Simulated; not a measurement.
# VFe, r2SCANh: a self-consistent calculation at fixed positions

Program: an electronic-structure code (development build), plane waves with its own PAW datasets. The cell is a known structure type with other elements put in, at an estimated volume. It was generated, and needn't be a real material.

## Input

Lengths are in Å, energies in eV and positions fractional. Keys for the starting density, mixing and convergence are left out.

```yaml
crystal:
  lattice:
    - [2.952737, 0.0, 0.0]
    - [0.0, 2.952737, 0.0]
    - [0.0, 0.0, 2.952737]
  atoms:
    - { symbol: V, position: [0.5, 0.5, 0.5] }
    - { symbol: Fe, position: [0.0, 0.0, 0.0] }
kpoints:
  mp_grid: { grid: [4, 4, 4], shift: [0, 0, 0] }
magnetization:
  spin_polarized: false
scf:
  occupations: { method: fermi_dirac, width: 0.0103 }
hamiltonian:
  pseudopotentials: { kind: paw }
  xc: r2scanh
basis:
  ecutwfc: 500
```

## Result

The hybrid ran on the mesh above. Its free energy and density were then corrected to a 6×6×6 mesh, by adding the change that an r2SCAN run showed between the two meshes.

- Free energy: -7399.8389 eV per cell, -3699.9194 eV per atom (its zero depends on the PAW datasets)
- Valence electrons: 29
- k-points at the start of the run: 10
- Spin: not polarised

Electrons near each atom are the smooth valence density's integral over a sphere (radii in Å: V 1.40, Fe 1.40). The spheres may overlap, only waves up to 11 Å⁻¹ are summed, and the values aren't ionic charges.

| Atom | Electrons |
|---|---|
| V 1 | 12.36 |
| Fe 2 | 15.97 |

Long-wave Fourier components of the smooth valence density, as its integral over the cell times exp(-iG·r), in electrons:

| h k l | d, Å | Re | Im |
|---|---|---|---|
| 0 0 1 | 2.953 | 3.18 | 0.00 |
| 0 1 0 | 2.953 | 3.18 | 0.00 |
| 1 0 0 | 2.953 | 3.18 | 0.00 |
| 0 1 1 | 2.088 | 14.6 | 0.00 |
| 0 1 -1 | 2.088 | 14.6 | 0.00 |
| 1 0 1 | 2.088 | 14.6 | 0.00 |
| 1 0 -1 | 2.088 | 14.6 | 0.00 |
| 1 1 0 | 2.088 | 14.6 | 0.00 |
| 1 -1 0 | 2.088 | 14.6 | 0.00 |
| 1 1 1 | 1.705 | 2.43 | 0.00 |
| 1 1 -1 | 1.705 | 2.43 | 0.00 |
| 1 -1 1 | 1.705 | 2.43 | 0.00 |
| 1 -1 -1 | 1.705 | 2.43 | 0.00 |
| 0 0 2 | 1.476 | 9.33 | 0.00 |

A later search on this cell and these settings reached a state 78 meV per atom lower, so the state above isn't the ground state.
